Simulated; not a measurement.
# Lu2Sr2Cu2S6, a composed functional: a self-consistent calculation at fixed positions

Program: an electronic-structure code (development build), plane waves with its own PAW datasets. The cell is a slab in vacuum. It was generated, and needn't be a real material.

## Input

Lengths are in Å, energies in eV and positions fractional. Keys for the starting density, mixing and convergence are left out.

```yaml
crystal:
  lattice:
    - [6.589399, 0.0, 0.0]
    - [1.228721, -3.770435, 0.0]
    - [0.0, 0.0, 21.104971]
  atoms:
    - { symbol: Lu, position: [0.018613, 0.995323, 0.322337] }
    - { symbol: Lu, position: [0.997235, 0.015406, 0.078232] }
    - { symbol: Sr, position: [0.530118, 0.737248, 0.203801] }
    - { symbol: Sr, position: [0.508726, 0.242234, 0.44726] }
    - { symbol: Cu, position: [0.063602, 0.460476, 0.195764] }
    - { symbol: Cu, position: [0.950424, 0.512986, 0.447063] }
    - { symbol: S, position: [0.273569, 0.376913, 0.295538] }
    - { symbol: S, position: [0.721497, 0.635345, 0.044856] }
    - { symbol: S, position: [0.728883, 0.636062, 0.358172] }
    - { symbol: S, position: [0.285624, 0.357144, 0.107772] }
    - { symbol: S, position: [0.860407, 0.046713, 0.197584] }
    - { symbol: S, position: [0.158249, 0.935127, 0.447951] }
kpoints:
  mp_grid: { grid: [3, 5, 1], shift: [0.0, 0.5, 0.0] }
magnetization:
  spin_polarized: false
scf:
  occupations: { method: cold, width: 0.041 }
  lower_state_search: "off"
hamiltonian:
  pseudopotentials: { kind: paw }
  xc: { exchange: pbe, correlation: lda }
basis:
  ecutwfc: 420
```

## Result

- Free energy: -55649.8285 eV per cell, -4637.4857 eV per atom (its zero depends on the PAW datasets)
- Energy extrapolated to zero smearing: -55649.8290 eV per cell
- Valence electrons: 144
- k-points at the start of the run: 8
- Spin: not polarised

Electrons near each atom are the smooth valence density's integral over a sphere (radii in Å: Lu 1.40, Sr 1.40, Cu 1.40, S 1.32). The spheres may overlap, only waves up to 11 Å⁻¹ are summed, and the values aren't ionic charges.

| Atom | Electrons |
|---|---|
| Lu 1 | 22.85 |
| Lu 2 | 22.79 |
| Sr 3 | 8.01 |
| Sr 4 | 7.99 |
| Cu 5 | 18.71 |
| Cu 6 | 18.54 |
| S 7 | 5.49 |
| S 8 | 5.26 |
| S 9 | 5.43 |
| S 10 | 5.38 |
| S 11 | 5.57 |
| S 12 | 5.44 |

Long-wave Fourier components of the smooth valence density, as its integral over the cell times exp(-iG·r), in electrons:

| h k l | d, Å | Re | Im |
|---|---|---|---|
| 0 0 1 | 21.105 | -5.65 | -93.5 |
| 0 0 2 | 10.553 | -1.57 | -0.57 |
| 0 0 3 | 7.035 | -8.72 | -34.6 |
| 1 0 0 | 6.265 | 64.6 | -1.96 |
| 1 0 1 | 6.006 | -3.94 | -44.0 |
| 1 0 -1 | 6.006 | 7.26 | 41.6 |
| 1 0 2 | 5.387 | -5.06 | 8.97 |
| 1 0 -2 | 5.387 | 3.19 | 11.7 |
| 0 0 4 | 5.276 | -3.59 | 3.37 |
| 1 0 3 | 4.679 | 11.5 | -15.4 |
| 1 0 -3 | 4.679 | -3.36 | 23.5 |
| 0 0 5 | 4.221 | -8.34 | -24.4 |
| 1 0 4 | 4.036 | -9.43 | -12.2 |
| 1 0 -4 | 4.036 | -5.84 | 13.8 |

This state isn't known to be the ground state.
